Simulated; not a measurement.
# Bi2Hg3Cl8S2, LDA: a self-consistent calculation at fixed positions

Program: an electronic-structure code (development build), plane waves with its own PAW datasets. The cell is disordered. It was generated, and needn't be a real material.

## Input

Lengths are in Å, energies in eV and positions fractional. Keys for the starting density, mixing and convergence are left out.

```yaml
crystal:
  lattice:
    - [7.992366, -0.712192, -0.382871]
    - [-0.506714, 7.819894, -1.179641]
    - [-0.14814, -0.850955, 6.522452]
  atoms:
    - { symbol: Bi, position: [0.909905, 0.940886, 0.719236] }
    - { symbol: Bi, position: [0.399227, 0.715999, 0.57794] }
    - { symbol: Hg, position: [0.646077, 0.132329, 0.058209] }
    - { symbol: Hg, position: [0.710756, 0.571902, 0.816763] }
    - { symbol: Hg, position: [0.922351, 0.343564, 0.465677] }
    - { symbol: Cl, position: [0.32718, 0.220853, 0.776971] }
    - { symbol: Cl, position: [0.599077, 0.134072, 0.545305] }
    - { symbol: Cl, position: [0.271975, 0.954304, 0.982723] }
    - { symbol: Cl, position: [0.136815, 0.582358, 0.862641] }
    - { symbol: Cl, position: [0.312577, 0.298622, 0.385762] }
    - { symbol: Cl, position: [0.945656, 0.614036, 0.213196] }
    - { symbol: Cl, position: [0.42738, 0.544612, 0.094712] }
    - { symbol: Cl, position: [0.078641, 0.301205, 0.051818] }
    - { symbol: S, position: [0.175845, 0.945661, 0.384656] }
    - { symbol: S, position: [0.695633, 0.835419, 0.260023] }
kpoints:
  mp_grid: { grid: [3, 3, 3], shift: [0.0, 0.0, 0.0] }
magnetization:
  spin_polarized: false
scf:
  occupations: { method: fermi_dirac, width: 0.0336 }
  lower_state_search: "off"
hamiltonian:
  pseudopotentials: { kind: paw }
  xc: lda
basis:
  ecutwfc: 420
```

## Result

- Free energy: -74826.2812 eV per cell, -4988.4187 eV per atom (its zero depends on the PAW datasets)
- Energy extrapolated to zero smearing: -74826.2628 eV per cell
- Valence electrons: 158
- k-points at the start of the run: 14
- Spin: not polarised

Electrons near each atom are the smooth valence density's integral over a sphere (radii in Å: Bi 1.40, Hg 1.40, Cl 1.28, S 1.32). The spheres may overlap, only waves up to 11 Å⁻¹ are summed, and the values aren't ionic charges.

| Atom | Electrons |
|---|---|
| Bi 1 | 12.44 |
| Bi 2 | 12.41 |
| Hg 3 | 18.42 |
| Hg 4 | 18.42 |
| Hg 5 | 18.36 |
| Cl 6 | 5.97 |
| Cl 7 | 6.01 |
| Cl 8 | 6.02 |
| Cl 9 | 6.03 |
| Cl 10 | 6.01 |
| Cl 11 | 6.00 |
| Cl 12 | 6.01 |
| Cl 13 | 6.01 |
| S 14 | 4.80 |
| S 15 | 4.84 |

Long-wave Fourier components of the smooth valence density, as its integral over the cell times exp(-iG·r), in electrons:

| h k l | d, Å | Re | Im |
|---|---|---|---|
| 1 0 0 | 7.907 | 0.28 | 18.3 |
| 0 1 0 | 7.515 | -6.03 | -9.10 |
| 0 0 1 | 6.295 | 1.69 | 13.6 |
| 1 -1 0 | 5.966 | -11.6 | 4.71 |
| 0 1 -1 | 5.692 | 18.8 | 4.34 |
| 1 0 -1 | 5.191 | -6.27 | 8.05 |
| 1 1 0 | 5.044 | -1.89 | -7.20 |
| 1 0 1 | 4.696 | -17.4 | 5.01 |
| 1 -1 1 | 4.694 | 12.9 | 5.47 |
| 1 1 -1 | 4.548 | -12.4 | 11.1 |
| 0 1 1 | 4.263 | -10.7 | -3.38 |
| 1 -1 -1 | 4.040 | -4.49 | -30.4 |
| 2 0 0 | 3.954 | -7.20 | 6.05 |
| 2 -1 0 | 3.767 | 3.70 | -5.25 |

This state isn't known to be the ground state.
